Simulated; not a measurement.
# Cu5Gd, PBE: a self-consistent calculation at fixed positions

Program: an electronic-structure code (development build), plane waves with its own PAW datasets. The cell matches entry 1524183 of the Crystallography Open Database, at 1.039 times its volume per atom.

## Input

Lengths are in Å, energies in eV and positions fractional. Keys for the starting density, mixing and convergence are left out.

```yaml
crystal:
  lattice:
    - [5.1008409, 0.0, 0.0]
    - [-2.55042045, 4.41745382, 0.0]
    - [0.0, 0.0, 4.15481521]
  atoms:
    - { symbol: Cu, position: [0.3333, 0.6667, 0.0], spin: 1.0 }
    - { symbol: Cu, position: [0.6666, 0.3333, 0.0], spin: -1.0 }
    - { symbol: Cu, position: [0.5, 0.0, 0.5], spin: 1.0 }
    - { symbol: Cu, position: [0.5, 0.5, 0.5], spin: -1.0 }
    - { symbol: Cu, position: [0.0, 0.5, 0.5], spin: 1.0 }
    - { symbol: Gd, position: [0.0, 0.0, 0.0], spin: -7.0 }
kpoints:
  mp_grid: { grid: [4, 4, 4], shift: [0.0, 0.0, 0.0] }
magnetization:
  spin_polarized: true
scf:
  occupations: { method: fermi_dirac }
hamiltonian:
  pseudopotentials: { kind: paw }
  xc: pbe
basis:
  ecutwfc: 420
```

## Result

- Free energy: -42459.2182 eV per cell, -7076.5364 eV per atom (its zero depends on the PAW datasets)
- Energy extrapolated to zero smearing: -42459.1429 eV per cell
- Valence electrons: 113
- k-points at the start of the run: 30
- Spin: collinear
- Total spin moment of the cell: about -7.4 μB

Electrons near each atom are the smooth valence density's integral over a sphere (radii in Å: Cu 1.40, Gd 1.40). The spheres may overlap, only waves up to 11 Å⁻¹ are summed, and the values aren't ionic charges. The spin moments are the program's own, from other spheres that don't overlap.

| Atom | Electrons | Spin moment, μB |
|---|---|---|
| Cu 1 | 18.70 | -0.02 |
| Cu 2 | 18.70 | -0.02 |
| Cu 3 | 18.73 | -0.04 |
| Cu 4 | 18.73 | -0.04 |
| Cu 5 | 18.73 | -0.04 |
| Gd 6 | 15.68 | -6.98 |

Long-wave Fourier components of the smooth valence density, as its integral over the cell times exp(-iG·r), in electrons:

| h k l | d, Å | Re | Im |
|---|---|---|---|
| 1 0 0 | 4.418 | -19.9 | -0.01 |
| 1 -1 0 | 4.418 | -19.9 | -0.01 |
| 0 1 0 | 4.418 | -19.8 | 0.00 |
| 0 0 1 | 4.155 | -3.29 | 0.00 |
| 1 0 1 | 3.026 | 10.5 | 0.00 |
| 1 0 -1 | 3.026 | 10.5 | 0.00 |
| 1 -1 1 | 3.026 | 10.5 | 0.00 |
| 1 -1 -1 | 3.026 | 10.5 | 0.00 |
| 0 1 1 | 3.026 | 10.5 | 0.00 |
| 0 1 -1 | 3.026 | 10.5 | 0.00 |
| 2 -1 0 | 2.550 | 22.2 | 0.02 |
| 1 1 0 | 2.550 | 22.2 | 0.01 |
| 1 -2 0 | 2.550 | 22.2 | 0.01 |
| 2 0 0 | 2.209 | 31.9 | -0.01 |

This state isn't known to be the ground state.
